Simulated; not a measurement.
# FeSnAg2S4, r2SCAN: a self-consistent calculation at fixed positions

Program: an electronic-structure code (development build), plane waves with its own PAW datasets. The cell is strained, with displaced atoms. It was generated, and needn't be a real material.

## Input

Lengths are in Å, energies in eV and positions fractional. Keys for the starting density, mixing and convergence are left out.

```yaml
crystal:
  lattice:
    - [-0.056346, 5.794459, 0.272371]
    - [5.60322, -0.056346, -0.07662]
    - [2.846586, 2.609023, -5.480848]
  atoms:
    - { symbol: Fe, position: [0.992645, 0.013904, 0.977616] }
    - { symbol: Sn, position: [0.5212, 0.487769, 0.00098] }
    - { symbol: Ag, position: [0.225326, 0.771392, 0.508633] }
    - { symbol: Ag, position: [0.734316, 0.247913, 0.48355] }
    - { symbol: S, position: [0.351876, 0.369105, 0.753358] }
    - { symbol: S, position: [0.62051, 0.097633, 0.289102] }
    - { symbol: S, position: [0.920247, 0.860241, 0.718061] }
    - { symbol: S, position: [0.12632, 0.645635, 0.247268] }
kpoints:
  mp_grid: { grid: [4, 4, 3], shift: [0.0, 0.0, 0.0] }
magnetization:
  spin_polarized: false
scf:
  occupations: { method: fermi_dirac }
  lower_state_search: "off"
hamiltonian:
  pseudopotentials: { kind: paw }
  xc: r2scan
basis:
  ecutwfc: 500
```

## Result

- Free energy: -29353.8138 eV per cell, -3669.2267 eV per atom (its zero depends on the PAW datasets)
- Energy extrapolated to zero smearing: -29353.7261 eV per cell
- Valence electrons: 92
- k-points at the start of the run: 26
- Spin: not polarised

Electrons near each atom are the smooth valence density's integral over a sphere (radii in Å: Fe 1.40, Sn 1.40, Ag 1.40, S 1.32). The spheres may overlap, only waves up to 11 Å⁻¹ are summed, and the values aren't ionic charges.

| Atom | Electrons |
|---|---|
| Fe 1 | 15.25 |
| Sn 2 | 12.16 |
| Ag 3 | 18.55 |
| Ag 4 | 18.32 |
| S 5 | 5.37 |
| S 6 | 5.66 |
| S 7 | 5.65 |
| S 8 | 5.30 |

Long-wave Fourier components of the smooth valence density, as its integral over the cell times exp(-iG·r), in electrons:

| h k l | d, Å | Re | Im |
|---|---|---|---|
| 0 0 1 | 5.559 | -9.45 | 1.14 |
| 1 0 0 | 5.332 | 5.02 | 0.57 |
| 0 1 1 | 5.054 | -2.68 | -0.93 |
| 0 1 0 | 4.952 | 6.01 | -1.05 |
| 1 0 1 | 4.940 | 5.69 | 4.13 |
| 1 -1 0 | 4.057 | -6.90 | -6.90 |
| 1 1 1 | 3.985 | -6.69 | -3.31 |
| 1 -1 -1 | 3.416 | 46.8 | -9.78 |
| 1 1 0 | 3.312 | 47.4 | 12.9 |
| 1 0 -1 | 3.260 | -0.45 | -2.08 |
| 1 1 2 | 3.170 | 45.2 | -6.07 |
| 1 -1 1 | 3.154 | 45.9 | 18.0 |
| 0 1 2 | 3.127 | 10.7 | 1.27 |
| 0 1 -1 | 3.055 | 1.75 | -2.65 |

This state isn't known to be the ground state.
